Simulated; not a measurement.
# Cr4In2Ge4, BLYP: a self-consistent calculation at fixed positions

Program: an electronic-structure code (development build), plane waves with its own PAW datasets. The cell is a known structure type with other elements put in, then strained and with its atoms displaced. It was generated, and needn't be a real material.

## Input

Lengths are in Å, energies in eV and positions fractional. Keys for the starting density, mixing and convergence are left out.

```yaml
crystal:
  lattice:
    - [6.685861, -0.017119, -0.153117]
    - [-0.017119, 6.9276, -0.074461]
    - [-0.091519, -0.044506, 3.943381]
  atoms:
    - { symbol: Cr, position: [0.163673, 0.667714, 0.540266] }
    - { symbol: Cr, position: [0.331021, 0.173537, 0.57829] }
    - { symbol: Cr, position: [0.818392, 0.321204, 0.468198] }
    - { symbol: Cr, position: [0.691404, 0.827257, 0.541788] }
    - { symbol: In, position: [0.998655, 0.003168, 0.986963] }
    - { symbol: In, position: [0.492074, 0.484752, 0.996061] }
    - { symbol: Ge, position: [0.386934, 0.868604, 0.973328] }
    - { symbol: Ge, position: [0.112916, 0.377617, 0.003354] }
    - { symbol: Ge, position: [0.586573, 0.118836, 0.021854] }
    - { symbol: Ge, position: [0.891969, 0.627698, 0.013333] }
kpoints:
  mp_grid: { grid: [3, 3, 5], shift: [0.0, 0.0, 0.5] }
magnetization:
  spin_polarized: false
scf:
  occupations: { method: fermi_dirac }
  lower_state_search: "off"
hamiltonian:
  pseudopotentials: { kind: paw }
  xc: blyp
basis:
  ecutwfc: 420
```

## Result

- Free energy: -41977.4476 eV per cell, -4197.7448 eV per atom (its zero depends on the PAW datasets)
- Energy extrapolated to zero smearing: -41977.1869 eV per cell
- Valence electrons: 138
- k-points at the start of the run: 23
- Spin: not polarised

Electrons near each atom are the smooth valence density's integral over a sphere (radii in Å: Cr 1.40, In 1.40, Ge 1.40). The spheres may overlap, only waves up to 11 Å⁻¹ are summed, and the values aren't ionic charges.

| Atom | Electrons |
|---|---|
| Cr 1 | 13.09 |
| Cr 2 | 13.20 |
| Cr 3 | 13.00 |
| Cr 4 | 13.00 |
| In 5 | 11.56 |
| In 6 | 11.60 |
| Ge 7 | 13.28 |
| Ge 8 | 13.21 |
| Ge 9 | 13.35 |
| Ge 10 | 13.19 |

Long-wave Fourier components of the smooth valence density, as its integral over the cell times exp(-iG·r), in electrons:

| h k l | d, Å | Re | Im |
|---|---|---|---|
| 0 1 0 | 6.926 | 0.06 | -0.76 |
| 1 0 0 | 6.680 | 0.13 | -1.05 |
| 1 -1 0 | 4.822 | -14.4 | -2.71 |
| 1 1 0 | 4.794 | -17.1 | 4.64 |
| 0 0 1 | 3.939 | 20.9 | 8.81 |
| 1 0 -1 | 3.464 | -10.2 | -0.62 |
| 0 2 0 | 3.463 | -6.58 | 0.49 |
| 0 1 -1 | 3.458 | 4.23 | -5.08 |
| 0 1 1 | 3.392 | -3.55 | 3.96 |
| 2 0 0 | 3.340 | 2.61 | 2.47 |
| 1 0 1 | 3.327 | 6.04 | -7.18 |
| 1 1 -1 | 3.119 | 0.90 | 4.14 |
| 1 -2 0 | 3.082 | 3.52 | -0.15 |
| 1 -1 -1 | 3.078 | 1.46 | -4.78 |

This state isn't known to be the ground state.
